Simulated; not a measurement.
# Au2Zn2, a composed functional with spin-orbit coupling: a self-consistent calculation at fixed positions

Program: an electronic-structure code (development build), plane waves with its own PAW datasets. The cell is a known structure type with other elements put in, at an estimated volume. It was generated, and needn't be a real material.

## Input

Lengths are in Å, energies in eV and positions fractional. Keys for the starting density, mixing and convergence are left out.

```yaml
crystal:
  lattice:
    - [4.206584, 0.0, 0.0]
    - [-2.103292, 3.64301, 0.0]
    - [0.0, 0.0, 5.260606]
  atoms:
    - { symbol: Au, position: [0.3333, 0.6667, 0.25] }
    - { symbol: Au, position: [0.6666, 0.3333, 0.75] }
    - { symbol: Zn, position: [0.0, 0.0, 0.0] }
    - { symbol: Zn, position: [0.0, 0.0, 0.5] }
kpoints:
  mp_grid: { grid: [3, 3, 2], shift: [0, 0, 0] }
magnetization:
  noncollinear: true
  spin_orbit: true
scf:
  occupations: { method: cold, width: 0.1304 }
hamiltonian:
  pseudopotentials: { kind: paw_fr }
  xc:
    exchange: pbe
    correlation: pbe
    exx: { coeff: 0.217, omega: 0.29 }
basis:
  ecutwfc: 420
```

## Result

The hybrid ran on the mesh above. Its free energy and density were then corrected to a 5×5×4 mesh, by adding the change that a PBE run showed between the two meshes.

- Free energy: -32973.6934 eV per cell, -8243.4233 eV per atom (its zero depends on the PAW datasets)
- Valence electrons: 62
- k-points at the start of the run: 8
- Spin: spinor wavefunctions, with every site's spin moment under 0.01 μB

Electrons near each atom are the smooth valence density's integral over a sphere (radii in Å: Au 1.40, Zn 1.40). The spheres may overlap, only waves up to 11 Å⁻¹ are summed, and the values aren't ionic charges.

| Atom | Electrons |
|---|---|
| Au 1 | 17.77 |
| Au 2 | 17.77 |
| Zn 3 | 11.22 |
| Zn 4 | 11.22 |

Long-wave Fourier components of the smooth valence density, as its integral over the cell times exp(-iG·r), in electrons:

| h k l | d, Å | Re | Im |
|---|---|---|---|
| 0 1 0 | 3.643 | 4.91 | 0.00 |
| 1 0 0 | 3.643 | 4.90 | 0.00 |
| 1 -1 0 | 3.643 | 4.90 | 0.00 |
| 0 1 1 | 2.995 | 20.2 | 0.00 |
| 0 1 -1 | 2.995 | -20.2 | 0.00 |
| 1 0 1 | 2.995 | -20.2 | -0.01 |
| 1 0 -1 | 2.995 | 20.2 | 0.01 |
| 1 -1 1 | 2.995 | 20.2 | 0.01 |
| 1 -1 -1 | 2.995 | -20.2 | -0.01 |
| 0 0 2 | 2.630 | -5.10 | 0.00 |
| 0 1 2 | 2.132 | 21.3 | 0.00 |
| 0 1 -2 | 2.132 | 21.3 | 0.00 |
| 1 0 2 | 2.132 | 21.3 | 0.00 |
| 1 0 -2 | 2.132 | 21.3 | 0.00 |

This state isn't known to be the ground state.
